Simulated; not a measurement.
# Ca4Au4Re2, a composed functional: a self-consistent calculation at fixed positions

Program: an electronic-structure code (development build), plane waves with its own PAW datasets. The cell is a known structure type with other elements put in, at an estimated volume. It was generated, and needn't be a real material.

## Input

Lengths are in Å, energies in eV and positions fractional. Keys for the starting density, mixing and convergence are left out.

```yaml
crystal:
  lattice:
    - [7.537765, 0.0, 0.0]
    - [0.0, 7.537765, 0.0]
    - [0.0, 0.0, 3.587331]
  atoms:
    - { symbol: Ca, position: [0.1733, 0.6733, 0.5] }
    - { symbol: Ca, position: [0.3267, 0.1733, 0.5] }
    - { symbol: Ca, position: [0.8267, 0.3267, 0.5] }
    - { symbol: Ca, position: [0.6733, 0.8267, 0.5] }
    - { symbol: Au, position: [0.62284, 0.12284, 0.0] }
    - { symbol: Au, position: [0.87716, 0.62284, 0.0] }
    - { symbol: Au, position: [0.37716, 0.87716, 0.0] }
    - { symbol: Au, position: [0.12284, 0.37716, 0.0] }
    - { symbol: Re, position: [0.0, 0.0, 0.0] }
    - { symbol: Re, position: [0.5, 0.5, 0.0] }
kpoints:
  mp_grid: { grid: [1, 1, 3], shift: [0, 0, 0] }
magnetization:
  spin_polarized: false
scf:
  occupations: { method: methfessel_paxton, width: 0.1311 }
hamiltonian:
  pseudopotentials: { kind: paw }
  xc: { exchange: pbesol, correlation: pbesol, exx: { coeff: 0.259 } }
basis:
  ecutwfc: 420
```

## Result

The hybrid ran on the mesh above. Its free energy and density were then corrected to a 3×3×5 mesh, by adding the change that a PBEsol run showed between the two meshes.

- Free energy: -80941.2597 eV per cell, -8094.1260 eV per atom (its zero depends on the PAW datasets)
- Valence electrons: 146
- k-points at the start of the run: 2
- Spin: not polarised

Electrons near each atom are the smooth valence density's integral over a sphere (radii in Å: Ca 1.40, Au 1.40, Re 1.40). The spheres may overlap, only waves up to 11 Å⁻¹ are summed, and the values aren't ionic charges.

| Atom | Electrons |
|---|---|
| Ca 1 | 8.64 |
| Ca 2 | 8.64 |
| Ca 3 | 8.64 |
| Ca 4 | 8.64 |
| Au 5 | 18.07 |
| Au 6 | 18.07 |
| Au 7 | 18.07 |
| Au 8 | 18.07 |
| Re 9 | 13.21 |
| Re 10 | 13.21 |

Long-wave Fourier components of the smooth valence density, as its integral over the cell times exp(-iG·r), in electrons:

| h k l | d, Å | Re | Im |
|---|---|---|---|
| 1 1 0 | 5.330 | -15.4 | 0.00 |
| 1 -1 0 | 5.330 | -15.4 | 0.00 |
| 0 2 0 | 3.769 | 6.51 | 0.00 |
| 2 0 0 | 3.769 | 6.51 | 0.00 |
| 0 0 1 | 3.587 | 47.3 | 0.00 |
| 1 2 0 | 3.371 | 17.9 | 0.00 |
| 1 -2 0 | 3.371 | -17.9 | 0.00 |
| 2 1 0 | 3.371 | -17.9 | 0.00 |
| 2 -1 0 | 3.371 | 17.9 | 0.00 |
| 1 1 1 | 2.976 | -3.20 | 0.00 |
| 1 1 -1 | 2.976 | -3.20 | 0.00 |
| 1 -1 1 | 2.976 | -3.20 | 0.00 |
| 1 -1 -1 | 2.976 | -3.20 | 0.00 |
| 2 2 0 | 2.665 | 20.8 | 0.00 |

This state isn't known to be the ground state.
